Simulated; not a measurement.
# Pb3OBr, r2SCAN: a self-consistent calculation at fixed positions

Program: an electronic-structure code (development build), plane waves with its own PAW datasets. The cell is a known structure type with other elements put in, then strained and with its atoms displaced. It was generated, and needn't be a real material.

## Input

Lengths are in Å, energies in eV and positions fractional. Keys for the starting density, mixing and convergence are left out.

```yaml
crystal:
  lattice:
    - [5.101403, -0.018792, 0.056083]
    - [-0.018792, 5.117349, -0.028393]
    - [0.056083, -0.028393, 5.184861]
  atoms:
    - { symbol: Pb, position: [0.500042, 0.99299, 0.487829] }
    - { symbol: Pb, position: [0.001789, 0.46405, 0.507942] }
    - { symbol: Pb, position: [0.530418, 0.486912, 0.991349] }
    - { symbol: O, position: [0.474951, 0.49442, 0.50929] }
    - { symbol: Br, position: [0.004122, 0.001613, 0.955237] }
kpoints:
  mp_grid: { grid: [4, 4, 4], shift: [0.5, 0.0, 0.0] }
magnetization:
  spin_polarized: false
scf:
  occupations: { method: fermi_dirac }
  lower_state_search: "off"
hamiltonian:
  pseudopotentials: { kind: paw }
  xc: r2scan
basis:
  ecutwfc: 500
```

## Result

- Free energy: -39122.8883 eV per cell, -7824.5777 eV per atom (its zero depends on the PAW datasets)
- Energy extrapolated to zero smearing: -39122.8048 eV per cell
- Valence electrons: 55
- k-points at the start of the run: 32
- Spin: not polarised

Electrons near each atom are the smooth valence density's integral over a sphere (radii in Å: Pb 1.40, O 0.95, Br 1.40). The spheres may overlap, only waves up to 11 Å⁻¹ are summed, and the values aren't ionic charges.

| Atom | Electrons |
|---|---|
| Pb 1 | 11.86 |
| Pb 2 | 11.88 |
| Pb 3 | 11.86 |
| O 4 | 5.56 |
| Br 5 | 6.04 |

Long-wave Fourier components of the smooth valence density, as its integral over the cell times exp(-iG·r), in electrons:

| h k l | d, Å | Re | Im |
|---|---|---|---|
| 0 0 1 | 5.184 | -11.4 | 2.07 |
| 0 1 0 | 5.117 | -10.8 | -3.10 |
| 1 0 0 | 5.100 | -10.8 | 0.96 |
| 1 0 1 | 3.676 | -0.09 | 3.91 |
| 0 1 -1 | 3.662 | -0.49 | 1.81 |
| 1 -1 0 | 3.625 | -0.10 | 0.60 |
| 0 1 1 | 3.622 | -0.12 | 0.21 |
| 1 1 0 | 3.599 | 0.09 | -2.42 |
| 1 0 -1 | 3.597 | 0.02 | 0.99 |
| 1 -1 1 | 3.004 | 20.2 | -3.03 |
| 1 1 1 | 2.967 | 20.2 | 1.77 |
| 1 1 -1 | 2.946 | 19.9 | -1.47 |
| 1 -1 -1 | 2.939 | 19.5 | -6.17 |
| 0 0 2 | 2.592 | 24.7 | 1.66 |

This state isn't known to be the ground state.
